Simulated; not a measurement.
# W, r2SCAN: a self-consistent calculation at fixed positions

Program: an electronic-structure code (development build), plane waves with its own PAW datasets. The cell matches entry 9006492 of the Crystallography Open Database, at 1.042 times its volume per atom.

## Input

Lengths are in Å, energies in eV and positions fractional. Keys for the starting density, mixing and convergence are left out.

```yaml
crystal:
  lattice:
    - [-1.61306043, 1.61306043, 1.61306043]
    - [1.61306043, -1.61306043, 1.61306043]
    - [1.61306043, 1.61306043, -1.61306043]
  atoms:
    - { symbol: W, position: [0.0, 0.0, 0.0] }
kpoints:
  mp_grid: { grid: [8, 8, 8], shift: [0.0, 0.0, 0.0] }
magnetization:
  spin_polarized: false
scf:
  occupations: { method: fermi_dirac, width: 0.0155 }
  lower_state_search: "off"
hamiltonian:
  pseudopotentials: { kind: paw }
  xc: r2scan
basis:
  ecutwfc: 500
```

## Result

- Free energy: -10397.2608 eV per cell, -10397.2608 eV per atom (its zero depends on the PAW datasets)
- Energy extrapolated to zero smearing: -10397.2608 eV per cell
- Valence electrons: 14
- k-points at the start of the run: 29
- Spin: not polarised

Electrons near each atom are the smooth valence density's integral over a sphere (radii in Å: W 1.40). The spheres may overlap, only waves up to 11 Å⁻¹ are summed, and the values aren't ionic charges.

| Atom | Electrons |
|---|---|
| W 1 | 12.51 |

Long-wave Fourier components of the smooth valence density, as its integral over the cell times exp(-iG·r), in electrons:

| h k l | d, Å | Re | Im |
|---|---|---|---|
| 0 0 1 | 2.281 | 4.93 | 0.00 |
| 0 1 0 | 2.281 | 4.93 | 0.00 |
| 0 1 -1 | 2.281 | 4.93 | 0.00 |
| 1 0 0 | 2.281 | 4.93 | 0.00 |
| 1 0 -1 | 2.281 | 4.93 | 0.00 |
| 1 -1 0 | 2.281 | 4.93 | 0.00 |
| 1 1 -1 | 1.613 | 2.25 | 0.00 |
| 1 -1 1 | 1.613 | 2.25 | 0.00 |
| 1 -1 -1 | 1.613 | 2.25 | 0.00 |
| 0 1 1 | 1.317 | 1.12 | 0.00 |
| 0 1 -2 | 1.317 | 1.12 | 0.00 |
| 0 2 -1 | 1.317 | 1.12 | 0.00 |
| 1 0 1 | 1.317 | 1.12 | 0.00 |
| 1 0 -2 | 1.317 | 1.12 | 0.00 |

This state isn't known to be the ground state.
